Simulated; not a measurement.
# TiCs2Cl6, PBE: a self-consistent calculation at fixed positions

Program: an electronic-structure code (development build), plane waves with its own PAW datasets. The cell is strained, with displaced atoms. It was generated, and needn't be a real material.

## Input

Lengths are in Å, energies in eV and positions fractional. Keys for the starting density, mixing and convergence are left out.

```yaml
crystal:
  lattice:
    - [0.000429, 5.231299, 5.23193]
    - [5.163355, 0.033708, 5.19865]
    - [5.155923, 5.190588, 0.041141]
  atoms:
    - { symbol: Ti, position: [0.998666, 0.004898, 0.992251] }
    - { symbol: Cs, position: [0.260474, 0.2394, 0.269406] }
    - { symbol: Cs, position: [0.755085, 0.747593, 0.744469] }
    - { symbol: Cl, position: [0.768798, 0.235607, 0.23158] }
    - { symbol: Cl, position: [0.247496, 0.779525, 0.211176] }
    - { symbol: Cl, position: [0.236886, 0.768666, 0.769654] }
    - { symbol: Cl, position: [0.767233, 0.239589, 0.767546] }
    - { symbol: Cl, position: [0.236058, 0.213444, 0.784368] }
    - { symbol: Cl, position: [0.769565, 0.784621, 0.228559] }
kpoints:
  mp_grid: { grid: [3, 3, 3], shift: [0.0, 0.0, 0.5] }
magnetization:
  spin_polarized: false
scf:
  occupations: { method: fermi_dirac }
  lower_state_search: "off"
hamiltonian:
  pseudopotentials: { kind: paw }
  xc: pbe
basis:
  ecutwfc: 420
```

## Result

- Free energy: -20334.8134 eV per cell, -2259.4237 eV per atom (its zero depends on the PAW datasets)
- Energy extrapolated to zero smearing: -20334.8133 eV per cell
- Valence electrons: 72
- k-points at the start of the run: 14
- Spin: not polarised

Electrons near each atom are the smooth valence density's integral over a sphere (radii in Å: Ti 1.40, Cs 1.40, Cl 1.28). The spheres may overlap, only waves up to 11 Å⁻¹ are summed, and the values aren't ionic charges.

| Atom | Electrons |
|---|---|
| Ti 1 | 10.96 |
| Cs 2 | 6.69 |
| Cs 3 | 6.69 |
| Cl 4 | 6.21 |
| Cl 5 | 6.21 |
| Cl 6 | 6.22 |
| Cl 7 | 6.21 |
| Cl 8 | 6.23 |
| Cl 9 | 6.23 |

Long-wave Fourier components of the smooth valence density, as the integral over the cell of the density times exp(-iG·r), in electrons:

| h k l | d, Å | Re | Im |
|---|---|---|---|
| 1 1 1 | 6.013 | 15.7 | -0.04 |
| 1 0 0 | 6.012 | 13.1 | 0.00 |
| 0 1 0 | 5.962 | 15.8 | -0.38 |
| 0 0 1 | 5.950 | 14.6 | 0.54 |
| 1 1 0 | 5.194 | 9.54 | -1.54 |
| 1 0 1 | 5.194 | 9.32 | 0.53 |
| 0 1 1 | 5.159 | 9.22 | 0.09 |
| 2 1 1 | 3.699 | 8.07 | 0.33 |
| 1 2 1 | 3.663 | 8.45 | -0.20 |
| 1 -1 0 | 3.663 | 7.80 | -0.72 |
| 1 1 2 | 3.658 | 8.04 | -0.88 |
| 1 0 -1 | 3.658 | 8.02 | -1.44 |
| 0 1 -1 | 3.647 | 8.67 | 0.66 |
| 2 2 1 | 3.144 | 4.77 | 0.15 |

This state isn't known to be the ground state.
